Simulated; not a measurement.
# CIH3, PBE: a self-consistent calculation at fixed positions

Program: an electronic-structure code (development build), plane waves with its own PAW datasets. The system is an isolated atom, molecule or cluster in a periodic box.

## Input

Lengths are in Å, energies in eV and positions fractional. Keys for the starting density, mixing and convergence are left out.

```yaml
crystal:
  lattice:
    - [11.625173, 0.0, 0.0]
    - [0.0, 12.244856, 0.0]
    - [0.0, 0.0, 11.482054]
  atoms:
    - { symbol: C, position: [0.490443296, 0.451390713, 0.507821347] }
    - { symbol: I, position: [0.578093805, 0.599445448, 0.468464496] }
    - { symbol: H, position: [0.557663783, 0.400554552, 0.551372466] }
    - { symbol: H, position: [0.451074025, 0.415455097, 0.427165081] }
    - { symbol: H, position: [0.421906195, 0.460643494, 0.572834919] }
kpoints:
  mp_grid: { grid: [1, 1, 1], shift: [0.0, 0.0, 0.0] }
magnetization:
  spin_polarized: false
scf:
  occupations: { method: fixed }
  lower_state_search: "off"
hamiltonian:
  pseudopotentials: { kind: paw }
  xc: pbe
basis:
  ecutwfc: 420
```

## Result

- Free energy: -7811.7658 eV per cell, -1562.3532 eV per atom (its zero depends on the PAW datasets)
- Valence electrons: 24
- k-points at the start of the run: 1
- Spin: not polarised

Electrons near each atom are the smooth valence density's integral over a sphere (radii in Å: C 1.06, I 1.40, H 0.66). The spheres may overlap, only waves up to 11 Å⁻¹ are summed, and the values aren't ionic charges.

| Atom | Electrons |
|---|---|
| C 1 | 4.31 |
| I 2 | 15.13 |
| H 3 | 0.84 |
| H 4 | 0.83 |
| H 5 | 0.86 |

Long-wave Fourier components of the smooth valence density, as its integral over the cell times exp(-iG·r), in electrons:

| h k l | d, Å | Re | Im |
|---|---|---|---|
| 0 1 0 | 12.245 | -19.5 | 7.25 |
| 1 0 0 | 11.625 | -20.9 | 7.11 |
| 0 0 1 | 11.482 | -22.5 | -2.74 |
| 1 1 0 | 8.431 | 12.6 | -11.4 |
| 1 -1 0 | 8.431 | 21.5 | 0.45 |
| 0 1 1 | 8.376 | 20.2 | -4.73 |
| 0 1 -1 | 8.376 | 16.4 | -8.91 |
| 1 0 1 | 8.169 | 21.0 | -4.39 |
| 1 0 -1 | 8.169 | 18.2 | -9.01 |
| 1 1 1 | 6.796 | -14.6 | 9.86 |
| 1 1 -1 | 6.796 | -9.05 | 11.7 |
| 1 -1 1 | 6.796 | -19.7 | -3.02 |
| 1 -1 -1 | 6.796 | -20.7 | 2.19 |
| 0 2 0 | 6.122 | 9.01 | -10.1 |

This state isn't known to be the ground state.
